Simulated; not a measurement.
# Br8Pa2, a composed functional: a self-consistent calculation at fixed positions

Program: an electronic-structure code (development build), plane waves with its own PAW datasets. The cell is a known structure type with other elements put in, then strained and with its atoms displaced. It was generated, and needn't be a real material.

## Input

Lengths are in Å, energies in eV and positions fractional. Keys for the starting density, mixing and convergence are left out.

```yaml
crystal:
  lattice:
    - [-4.446243, 4.537386, 3.836092]
    - [4.769268, -4.571673, 4.2362]
    - [4.322224, 4.447654, -3.874486]
  atoms:
    - { symbol: Br, position: [0.354811, 0.782144, 0.558321] }
    - { symbol: Br, position: [0.788112, 0.738807, 0.435051] }
    - { symbol: Br, position: [0.739239, 0.80514, 0.943925] }
    - { symbol: Br, position: [0.801557, 0.358924, 0.066285] }
    - { symbol: Br, position: [0.654776, 0.197442, 0.454413] }
    - { symbol: Br, position: [0.201627, 0.634095, 0.931494] }
    - { symbol: Br, position: [0.267678, 0.216126, 0.065939] }
    - { symbol: Br, position: [0.192221, 0.253184, 0.556598] }
    - { symbol: Pa, position: [0.128273, 0.871356, 0.269828] }
    - { symbol: Pa, position: [0.868812, 0.114055, 0.741545] }
kpoints:
  mp_grid: { grid: [3, 3, 3], shift: [0.5, 0.0, 0.0] }
magnetization:
  spin_polarized: false
scf:
  occupations: { method: fermi_dirac, width: 0.0591 }
  lower_state_search: "off"
hamiltonian:
  pseudopotentials: { kind: paw }
  xc:
    exchange: { pbe: { weight: 1.0, kappa: 0.677, mu: 0.1781 } }
    correlation: { pbe: { weight: 1.0, beta: 0.0335 } }
basis:
  ecutwfc: 420
```

## Result

- Free energy: -49364.7271 eV per cell, -4936.4727 eV per atom (its zero depends on the PAW datasets)
- Energy extrapolated to zero smearing: -49364.5693 eV per cell
- Valence electrons: 82
- k-points at the start of the run: 14
- Spin: not polarised

Electrons near each atom are the smooth valence density's integral over a sphere (radii in Å: Br 1.40, Pa 1.40). The spheres may overlap, only waves up to 11 Å⁻¹ are summed, and the values aren't ionic charges.

| Atom | Electrons |
|---|---|
| Br 1 | 6.10 |
| Br 2 | 6.11 |
| Br 3 | 6.07 |
| Br 4 | 6.07 |
| Br 5 | 6.12 |
| Br 6 | 6.05 |
| Br 7 | 6.06 |
| Br 8 | 6.10 |
| Pa 9 | 9.56 |
| Pa 10 | 9.59 |

Long-wave Fourier components of the smooth valence density, as its integral over the cell times exp(-iG·r), in electrons:

| h k l | d, Å | Re | Im |
|---|---|---|---|
| 1 -1 0 | 6.469 | 0.06 | 2.29 |
| 0 0 1 | 6.297 | -2.00 | -0.01 |
| 0 1 0 | 6.274 | 12.3 | 0.44 |
| 0 1 -1 | 6.017 | -13.6 | -1.40 |
| 1 0 0 | 5.976 | 12.3 | 0.50 |
| 1 0 -1 | 5.797 | 10.7 | 0.37 |
| 1 -1 -1 | 4.534 | 20.7 | 0.38 |
| 1 -1 1 | 4.491 | -19.9 | -0.12 |
| 1 1 -1 | 4.027 | -0.96 | 0.29 |
| 1 -2 0 | 3.764 | 0.66 | 0.81 |
| 1 -2 1 | 3.694 | 0.35 | 1.89 |
| 0 1 1 | 3.685 | -1.16 | 0.00 |
| 1 0 1 | 3.611 | -1.32 | 0.00 |
| 2 -1 0 | 3.571 | -0.90 | -0.19 |

This state isn't known to be the ground state.
